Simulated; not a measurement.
# Yb2In2Cd3Nb, r2SCAN: a self-consistent calculation at fixed positions

Program: an electronic-structure code (development build), plane waves with its own PAW datasets. The cell is a stack of two films. It was generated, and needn't be a real material.

## Input

Lengths are in Å, energies in eV and positions fractional. Keys for the starting density, mixing and convergence are left out.

```yaml
crystal:
  lattice:
    - [4.066236, 0.011889, 0.027855]
    - [-0.011889, -4.112367, -0.030645]
    - [0.083984, 0.092396, 12.231499]
  atoms:
    - { symbol: Yb, position: [0.241454, 0.198947, 0.223904] }
    - { symbol: Yb, position: [0.250603, 0.201819, 0.494844] }
    - { symbol: In, position: [0.742831, 0.68248, 0.074259] }
    - { symbol: In, position: [0.763961, 0.658765, 0.353824] }
    - { symbol: Cd, position: [0.05814, 0.292576, 0.88679] }
    - { symbol: Cd, position: [0.532038, 0.762896, 0.884924] }
    - { symbol: Cd, position: [0.030973, 0.774584, 0.686866] }
    - { symbol: Nb, position: [0.530085, 0.285628, 0.689726] }
kpoints:
  mp_grid: { grid: [5, 5, 2], shift: [0.5, 0.0, 0.0] }
magnetization:
  spin_polarized: false
scf:
  occupations: { method: fermi_dirac }
  lower_state_search: standard
hamiltonian:
  pseudopotentials: { kind: paw }
  xc: r2scan
basis:
  ecutwfc: 500
```

## Result

- Free energy: -68202.4068 eV per cell, -8525.3009 eV per atom (its zero depends on the PAW datasets)
- Energy extrapolated to zero smearing: -68202.2643 eV per cell
- Valence electrons: 147
- k-points at the start of the run: 26
- Spin: not polarised

Electrons near each atom are the smooth valence density's integral over a sphere (radii in Å: Yb 1.40, In 1.40, Cd 1.40, Nb 1.40). The spheres may overlap, only waves up to 11 Å⁻¹ are summed, and the values aren't ionic charges.

| Atom | Electrons |
|---|---|
| Yb 1 | 21.98 |
| Yb 2 | 22.10 |
| In 3 | 11.51 |
| In 4 | 11.47 |
| Cd 5 | 18.79 |
| Cd 6 | 18.93 |
| Cd 7 | 18.94 |
| Nb 8 | 11.20 |

Long-wave Fourier components of the smooth valence density, as its integral over the cell times exp(-iG·r), in electrons:

| h k l | d, Å | Re | Im |
|---|---|---|---|
| 0 0 1 | 12.230 | 1.27 | 15.8 |
| 0 0 2 | 6.115 | -10.9 | 11.5 |
| 0 1 0 | 4.112 | 0.17 | -12.2 |
| 0 0 3 | 4.077 | -12.0 | 19.0 |
| 1 0 0 | 4.066 | 7.48 | -23.1 |
| 0 1 -1 | 3.915 | 7.63 | 16.9 |
| 0 1 1 | 3.880 | -22.4 | 13.4 |
| 1 0 1 | 3.874 | -8.56 | 21.1 |
| 1 0 -1 | 3.843 | 0.83 | 12.7 |
| 0 1 -2 | 3.436 | -1.31 | 3.02 |
| 1 0 2 | 3.407 | -10.4 | -2.63 |
| 0 1 2 | 3.389 | -1.88 | -9.31 |
| 1 0 -2 | 3.365 | -1.13 | 7.46 |
| 0 0 4 | 3.057 | -5.40 | 28.8 |

This state isn't known to be the ground state.
